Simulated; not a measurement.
# CsCdBr3, a composed functional: a self-consistent calculation at fixed positions

Program: an electronic-structure code (development build), plane waves with its own PAW datasets. The cell is a known structure type with other elements put in, then strained and with its atoms displaced. It was generated, and needn't be a real material.

## Input

Lengths are in Å, energies in eV and positions fractional. Keys for the starting density, mixing and convergence are left out.

```yaml
crystal:
  lattice:
    - [5.302825, -0.032722, -0.028781]
    - [-0.032722, 5.600225, 0.043361]
    - [-0.028781, 0.043361, 5.463522]
  atoms:
    - { symbol: Cs, position: [0.993382, 0.012816, 0.994524] }
    - { symbol: Cd, position: [0.461973, 0.51951, 0.490846] }
    - { symbol: Br, position: [0.974676, 0.51305, 0.508868] }
    - { symbol: Br, position: [0.493497, 0.012571, 0.52308] }
    - { symbol: Br, position: [0.489395, 0.515723, 0.999292] }
kpoints:
  mp_grid: { grid: [4, 3, 4], shift: [0.0, 0.0, 0.5] }
magnetization:
  spin_polarized: false
scf:
  occupations: { method: gaussian, width: 0.0138 }
  lower_state_search: "off"
hamiltonian:
  pseudopotentials: { kind: paw }
  xc: { exchange: r2scan, correlation: pbe }
basis:
  ecutwfc: 500
```

## Result

- Free energy: -22338.2001 eV per cell, -4467.6400 eV per atom (its zero depends on the PAW datasets)
- Energy extrapolated to zero smearing: -22338.2001 eV per cell
- Valence electrons: 50
- k-points at the start of the run: 24
- Spin: not polarised

Electrons near each atom are the smooth valence density's integral over a sphere (radii in Å: Cs 1.40, Cd 1.40, Br 1.40). The spheres may overlap, only waves up to 11 Å⁻¹ are summed, and the values aren't ionic charges.

| Atom | Electrons |
|---|---|
| Cs 1 | 6.69 |
| Cd 2 | 18.57 |
| Br 3 | 6.19 |
| Br 4 | 6.15 |
| Br 5 | 6.17 |

Long-wave Fourier components of the smooth valence density, as its integral over the cell times exp(-iG·r), in electrons:

| h k l | d, Å | Re | Im |
|---|---|---|---|
| 0 1 0 | 5.599 | -16.5 | 2.18 |
| 0 0 1 | 5.463 | -16.5 | 0.33 |
| 1 0 0 | 5.302 | -16.0 | -3.54 |
| 0 1 1 | 3.941 | 15.8 | -0.44 |
| 0 1 -1 | 3.880 | 15.4 | -3.24 |
| 1 -1 0 | 3.873 | 14.7 | 5.18 |
| 1 1 0 | 3.827 | 15.4 | 1.32 |
| 1 0 -1 | 3.825 | 15.3 | 2.41 |
| 1 0 1 | 3.785 | 14.8 | 3.66 |
| 1 -1 -1 | 3.188 | -0.58 | -1.58 |
| 1 1 1 | 3.139 | -0.98 | -3.01 |
| 1 -1 1 | 3.132 | -0.11 | -4.10 |
| 1 1 -1 | 3.130 | -1.21 | -0.41 |
| 0 2 0 | 2.800 | 22.4 | -4.82 |

This state isn't known to be the ground state.
